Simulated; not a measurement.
# Sn, r2SCAN: a self-consistent calculation at fixed positions

Program: an electronic-structure code (development build), plane waves with its own PAW datasets. The system is an isolated atom, molecule or cluster in a periodic box.

## Input

Lengths are in Å, energies in eV and positions fractional. Keys for the starting density, mixing and convergence are left out.

```yaml
crystal:
  lattice:
    - [11.804361, 0.0, 0.0]
    - [0.0, 10.881331, 0.0]
    - [0.0, 0.0, 9.667641]
  atoms:
    - { symbol: Sn, position: [0.123601, 0.100319, 0.417775] }
kpoints:
  mp_grid: { grid: [1, 1, 1], shift: [0.0, 0.0, 0.0] }
magnetization:
  spin_polarized: false
scf:
  occupations: { method: fermi_dirac }
  lower_state_search: "off"
hamiltonian:
  pseudopotentials: { kind: paw }
  xc: r2scan
basis:
  ecutwfc: 500
```

## Result

- Free energy: -6034.6839 eV per cell, -6034.6839 eV per atom (its zero depends on the PAW datasets)
- Energy extrapolated to zero smearing: -6034.4929 eV per cell
- Valence electrons: 14
- k-points at the start of the run: 1
- Spin: not polarised

Electrons near each atom are the smooth valence density's integral over a sphere (radii in Å: Sn 1.40). The spheres may overlap, only waves up to 11 Å⁻¹ are summed, and the values aren't ionic charges.

| Atom | Electrons |
|---|---|
| Sn 1 | 11.95 |

Long-wave Fourier components of the smooth valence density, as its integral over the cell times exp(-iG·r), in electrons:

| h k l | d, Å | Re | Im |
|---|---|---|---|
| 1 0 0 | 11.804 | 9.53 | -9.36 |
| 0 1 0 | 10.881 | 10.7 | -7.80 |
| 0 0 1 | 9.668 | -11.4 | -6.45 |
| 1 1 0 | 8.001 | 2.07 | -12.5 |
| 1 -1 0 | 8.001 | 12.5 | -1.85 |
| 1 0 1 | 7.479 | -12.1 | 3.21 |
| 1 0 -1 | 7.479 | -3.43 | 12.0 |
| 0 1 1 | 7.227 | -12.3 | 1.41 |
| 0 1 -1 | 7.227 | -5.10 | 11.3 |
| 1 1 1 | 6.164 | -7.49 | 9.25 |
| 1 1 -1 | 6.164 | 4.11 | 11.2 |
| 1 -1 1 | 6.164 | -11.1 | -4.31 |
| 1 -1 -1 | 6.164 | -9.39 | 7.32 |
| 2 0 0 | 5.902 | 0.21 | -11.7 |

This state isn't known to be the ground state.
